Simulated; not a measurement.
# Mn2O4H2, r2SCAN with spin-orbit coupling: a self-consistent calculation at fixed positions

Program: an electronic-structure code (development build), plane waves with its own PAW datasets. The cell is a known structure type with other elements put in, at an estimated volume. It was generated, and needn't be a real material.

## Input

Lengths are in Å, energies in eV and positions fractional. Keys for the starting density, mixing and convergence are left out.

```yaml
crystal:
  lattice:
    - [1.458492, 2.526183, 0.0]
    - [-2.916982, 3.36824, 4.484776]
    - [1.458492, 0.842057, 4.484776]
  atoms:
    - { symbol: Mn, position: [0.0, 0.0, 0.0], spin: 4.5, spin_axis: [0.30445, 0.17577, 0.93617] }
    - { symbol: Mn, position: [0.5, 0.5, 0.5], spin: -4.5, spin_axis: [0.30445, 0.17577, 0.93617] }
    - { symbol: O, position: [0.39235, 0.20255, 0.01275] }
    - { symbol: O, position: [0.89235, 0.70255, 0.51275] }
    - { symbol: O, position: [0.10765, 0.29745, 0.48725] }
    - { symbol: O, position: [0.60765, 0.79745, 0.98725] }
    - { symbol: H, position: [0.25, 0.25, 0.25] }
    - { symbol: H, position: [0.75, 0.75, 0.75] }
kpoints:
  mp_grid: { grid: [6, 4, 5], shift: [0.5, 0.0, 0.0] }
magnetization:
  noncollinear: true
  spin_orbit: true
scf:
  occupations: { method: fermi_dirac, width: 0.0338 }
hamiltonian:
  pseudopotentials: { kind: paw_fr }
  xc: r2scan
basis:
  ecutwfc: 500
```

## Result

- Free energy: -10113.5137 eV per cell, -1264.1892 eV per atom (its zero depends on the PAW datasets)
- Energy extrapolated to zero smearing: -10113.5081 eV per cell
- Valence electrons: 56
- k-points at the start of the run: 60
- Spin: spinor wavefunctions
- Total spin moment of the cell: about (0.0, 0.0, 0.0) μB

Electrons near each atom are the smooth valence density's integral over a sphere (radii in Å: Mn 1.40, O 0.95, H 0.66). The spheres may overlap, only waves up to 11 Å⁻¹ are summed, and the values aren't ionic charges. The spin moments are the program's own, under a smooth weight round each atom that overlaps its neighbours', so an atom can show some of a neighbour's spin and they needn't add up to the total.

| Atom | Electrons | Spin moment (x, y, z), μB |
|---|---|---|
| Mn 1 | 15.52 | 1.02, 0.59, 3.15 |
| Mn 2 | 15.52 | -1.02, -0.59, -3.15 |
| O 3 | 5.85 | 0.07, 0.04, 0.22 |
| O 4 | 5.85 | -0.07, -0.04, -0.22 |
| O 5 | 5.85 | -0.07, -0.04, -0.22 |
| O 6 | 5.85 | 0.07, 0.04, 0.22 |
| H 7 | 0.69 | 0.00, 0.00, 0.00 |
| H 8 | 0.69 | 0.00, 0.00, 0.00 |

Long-wave Fourier components of the smooth valence density, as the integral over the cell of the density times exp(-iG·r), in electrons:

| h k l | d, Å | Re | Im |
|---|---|---|---|
| 0 1 1 | 4.485 | 27.8 | 0.00 |
| 1 1 0 | 2.483 | 4.40 | 0.00 |
| 1 0 1 | 2.483 | 4.40 | 0.00 |
| 0 2 0 | 2.483 | 4.43 | 0.00 |
| 1 -1 0 | 2.365 | 23.7 | 0.00 |
| 1 2 1 | 2.365 | 23.7 | 0.00 |
| 0 1 -1 | 2.365 | 23.8 | 0.00 |
| 0 2 2 | 2.242 | 4.66 | 0.00 |
| 1 0 -1 | 2.020 | 6.82 | 0.00 |
| 1 1 2 | 2.020 | 6.82 | 0.00 |
| 0 3 1 | 2.020 | 6.81 | 0.00 |
| 1 -2 -1 | 1.842 | 23.9 | 0.00 |
| 0 0 2 | 1.842 | 24.1 | 0.00 |
| 1 3 2 | 1.842 | 23.9 | 0.00 |

This state isn't known to be the ground state.
